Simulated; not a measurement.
# AlSm3, PBE: a self-consistent calculation at fixed positions

Program: an electronic-structure code (development build), plane waves with its own PAW datasets. The cell is a known structure type with other elements put in, then strained and with its atoms displaced. It was generated, and needn't be a real material.

## Input

Lengths are in Å, energies in eV and positions fractional. Keys for the starting density, mixing and convergence are left out.

```yaml
crystal:
  lattice:
    - [5.189451, -0.102135, -0.118964]
    - [-0.102135, 5.136665, 0.182388]
    - [-0.118964, 0.182388, 5.51388]
  atoms:
    - { symbol: Al, position: [0.002663, 0.997985, 0.019924] }
    - { symbol: Sm, position: [0.496924, 0.987754, 0.000711] }
    - { symbol: Sm, position: [0.991307, 0.504079, 0.996383] }
    - { symbol: Sm, position: [0.016022, 0.006001, 0.485997] }
kpoints:
  mp_grid: { grid: [4, 4, 3], shift: [0.5, 0.5, 0.5] }
magnetization:
  spin_polarized: false
scf:
  occupations: { method: fermi_dirac }
  lower_state_search: "off"
hamiltonian:
  pseudopotentials: { kind: paw }
  xc: pbe
basis:
  ecutwfc: 420
```

## Result

- Free energy: -25253.7584 eV per cell, -6313.4396 eV per atom (its zero depends on the PAW datasets)
- Energy extrapolated to zero smearing: -25252.5876 eV per cell
- Valence electrons: 51
- k-points at the start of the run: 24
- Spin: not polarised

Electrons near each atom are the smooth valence density's integral over a sphere (radii in Å: Al 1.40, Sm 1.40). The spheres may overlap, only waves up to 11 Å⁻¹ are summed, and the values aren't ionic charges.

| Atom | Electrons |
|---|---|
| Al 1 | 2.83 |
| Sm 2 | 13.87 |
| Sm 3 | 13.89 |
| Sm 4 | 13.78 |

Long-wave Fourier components of the smooth valence density, as its integral over the cell times exp(-iG·r), in electrons:

| h k l | d, Å | Re | Im |
|---|---|---|---|
| 0 0 1 | 5.500 | 15.0 | -1.20 |
| 1 0 0 | 5.183 | 14.4 | -0.86 |
| 0 1 0 | 5.125 | 14.4 | 0.84 |
| 0 1 1 | 3.882 | -9.23 | 0.09 |
| 1 0 -1 | 3.855 | -8.99 | 2.23 |
| 1 -1 0 | 3.714 | -8.94 | -0.94 |
| 1 0 1 | 3.695 | -8.97 | 0.55 |
| 0 1 -1 | 3.630 | -8.78 | 2.78 |
| 1 1 0 | 3.578 | -8.78 | -2.63 |
| 1 -1 -1 | 3.198 | -26.8 | 1.42 |
| 1 1 1 | 3.024 | -25.7 | -0.90 |
| 1 1 -1 | 2.975 | -25.2 | 1.11 |
| 1 -1 1 | 2.971 | -25.3 | -0.69 |
| 0 0 2 | 2.750 | 24.0 | 1.52 |

This state isn't known to be the ground state.
